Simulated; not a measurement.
# Ru2Sn8Li2, a composed functional: a self-consistent calculation at fixed positions

Program: an electronic-structure code (development build), plane waves with its own PAW datasets. The cell is a known structure type with other elements put in, at an estimated volume. It was generated, and needn't be a real material.

## Input

Lengths are in Å, energies in eV and positions fractional. Keys for the starting density, mixing and convergence are left out.

```yaml
crystal:
  lattice:
    - [0.0, 6.518788, 0.0]
    - [6.518788, 0.0, 0.0]
    - [3.259394, 3.259394, -5.605043]
  atoms:
    - { symbol: Ru, position: [0.25, 0.25, 0.5] }
    - { symbol: Ru, position: [0.75, 0.75, 0.5] }
    - { symbol: Sn, position: [0.70742, 0.5237, 0.26888] }
    - { symbol: Sn, position: [0.5237, 0.0237, 0.26888] }
    - { symbol: Sn, position: [0.0237, 0.20742, 0.26888] }
    - { symbol: Sn, position: [0.20742, 0.70742, 0.26888] }
    - { symbol: Sn, position: [0.79258, 0.29258, 0.73112] }
    - { symbol: Sn, position: [0.9763, 0.79258, 0.73112] }
    - { symbol: Sn, position: [0.4763, 0.9763, 0.73112] }
    - { symbol: Sn, position: [0.29258, 0.4763, 0.73112] }
    - { symbol: Li, position: [0.0, 0.0, 0.0] }
    - { symbol: Li, position: [0.5, 0.5, 0.0] }
kpoints:
  mp_grid: { grid: [3, 3, 3], shift: [0.0, 0.0, 0.5] }
magnetization:
  spin_polarized: false
scf:
  occupations: { method: gaussian, width: 0.1073 }
  lower_state_search: "off"
hamiltonian:
  pseudopotentials: { kind: paw }
  xc: { exchange: { b88: 0.46, slater: 0.54 }, correlation: vwn5 }
basis:
  ecutwfc: 420
```

## Result

- Free energy: -59955.7360 eV per cell, -4996.3113 eV per atom (its zero depends on the PAW datasets)
- Energy extrapolated to zero smearing: -59955.7248 eV per cell
- Valence electrons: 150
- k-points at the start of the run: 6
- Spin: not polarised

Electrons near each atom are the smooth valence density's integral over a sphere (radii in Å: Ru 1.40, Sn 1.40, Li 1.40). The spheres may overlap, only waves up to 11 Å⁻¹ are summed, and the values aren't ionic charges.

| Atom | Electrons |
|---|---|
| Ru 1 | 15.28 |
| Ru 2 | 15.28 |
| Sn 3 | 12.37 |
| Sn 4 | 12.37 |
| Sn 5 | 12.37 |
| Sn 6 | 12.37 |
| Sn 7 | 12.37 |
| Sn 8 | 12.37 |
| Sn 9 | 12.37 |
| Sn 10 | 12.37 |
| Li 11 | 2.92 |
| Li 12 | 2.92 |

Long-wave Fourier components of the smooth valence density, as its integral over the cell times exp(-iG·r), in electrons:

| h k l | d, Å | Re | Im |
|---|---|---|---|
| 0 0 1 | 5.605 | -33.6 | 0.00 |
| 1 1 1 | 4.609 | 4.61 | 0.00 |
| 1 -1 0 | 4.609 | 4.61 | 0.00 |
| 1 1 0 | 3.560 | -15.6 | 0.00 |
| 1 1 2 | 3.560 | -15.6 | 0.00 |
| 1 -1 1 | 3.560 | -15.6 | 0.00 |
| 1 -1 -1 | 3.560 | -15.6 | 0.00 |
| 0 2 1 | 3.259 | -3.32 | 0.00 |
| 2 0 1 | 3.259 | -3.32 | 0.00 |
| 1 2 1 | 2.821 | 31.5 | 0.00 |
| 1 -2 0 | 2.821 | -31.5 | 0.00 |
| 1 -2 -1 | 2.821 | -31.5 | 0.00 |
| 2 1 1 | 2.821 | -31.5 | 0.00 |
| 2 -1 0 | 2.821 | 31.5 | 0.00 |

This state isn't known to be the ground state.
